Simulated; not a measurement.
# Tl3Se3As, r2SCAN with spin-orbit coupling: a self-consistent calculation at fixed positions

Program: an electronic-structure code (development build), plane waves with its own PAW datasets. The cell is strained, with displaced atoms. It was generated, and needn't be a real material.

## Input

Lengths are in Å, energies in eV and positions fractional. Keys for the starting density, mixing and convergence are left out.

```yaml
crystal:
  lattice:
    - [4.885012, 2.744547, 2.356691]
    - [-4.944044, 2.832772, 2.373585]
    - [0.046889, -5.554289, 2.337378]
  atoms:
    - { symbol: Tl, position: [0.205074, 0.199825, 0.596449] }
    - { symbol: Tl, position: [0.614933, 0.192418, 0.193641] }
    - { symbol: Tl, position: [0.222455, 0.603557, 0.19258] }
    - { symbol: Se, position: [0.64928, 0.664808, 0.05727] }
    - { symbol: Se, position: [0.031017, 0.635423, 0.647184] }
    - { symbol: Se, position: [0.66897, 0.053574, 0.682902] }
    - { symbol: As, position: [0.746991, 0.782635, 0.775991] }
kpoints:
  mp_grid: { grid: [4, 4, 4], shift: [0.5, 0.0, 0.5] }
magnetization:
  noncollinear: true
  spin_orbit: true
scf:
  occupations: { method: fermi_dirac, width: 0.0634 }
hamiltonian:
  pseudopotentials: { kind: paw_fr }
  xc: r2scan
basis:
  ecutwfc: 500
```

## Result

- Free energy: -55562.5727 eV per cell, -7937.5104 eV per atom (its zero depends on the PAW datasets)
- Energy extrapolated to zero smearing: -55562.5618 eV per cell
- Valence electrons: 102
- k-points at the start of the run: 32
- Spin: spinor wavefunctions, with every site's spin moment under 0.01 μB

Electrons near each atom are the smooth valence density's integral over a sphere (radii in Å: Tl 1.40, Se 1.40, As 1.40). The spheres may overlap, only waves up to 11 Å⁻¹ are summed, and the values aren't ionic charges.

| Atom | Electrons |
|---|---|
| Tl 1 | 11.19 |
| Tl 2 | 11.22 |
| Tl 3 | 11.21 |
| Se 4 | 15.19 |
| Se 5 | 15.00 |
| Se 6 | 15.35 |
| As 7 | 14.71 |

Long-wave Fourier components of the smooth valence density, as the integral over the cell of the density times exp(-iG·r), in electrons:

| h k l | d, Å | Re | Im |
|---|---|---|---|
| 0 1 0 | 5.460 | -1.94 | 17.4 |
| 1 0 0 | 5.410 | -4.70 | 20.4 |
| 0 0 1 | 5.375 | -0.23 | 18.2 |
| 1 -1 0 | 4.914 | -1.39 | 6.58 |
| 0 1 -1 | 4.878 | -0.24 | -0.08 |
| 1 0 -1 | 4.803 | -2.34 | 1.50 |
| 1 -1 1 | 3.643 | 9.40 | 11.2 |
| 1 -1 -1 | 3.610 | 12.8 | -4.07 |
| 1 1 -1 | 3.602 | 14.6 | 13.6 |
| 1 1 0 | 3.261 | -22.6 | 22.0 |
| 1 0 1 | 3.258 | -26.7 | 23.9 |
| 0 1 1 | 3.257 | -16.4 | 24.6 |
| 1 -2 0 | 2.939 | 0.13 | -4.86 |
| 0 2 -1 | 2.930 | -4.93 | 0.90 |

This state isn't known to be the ground state.
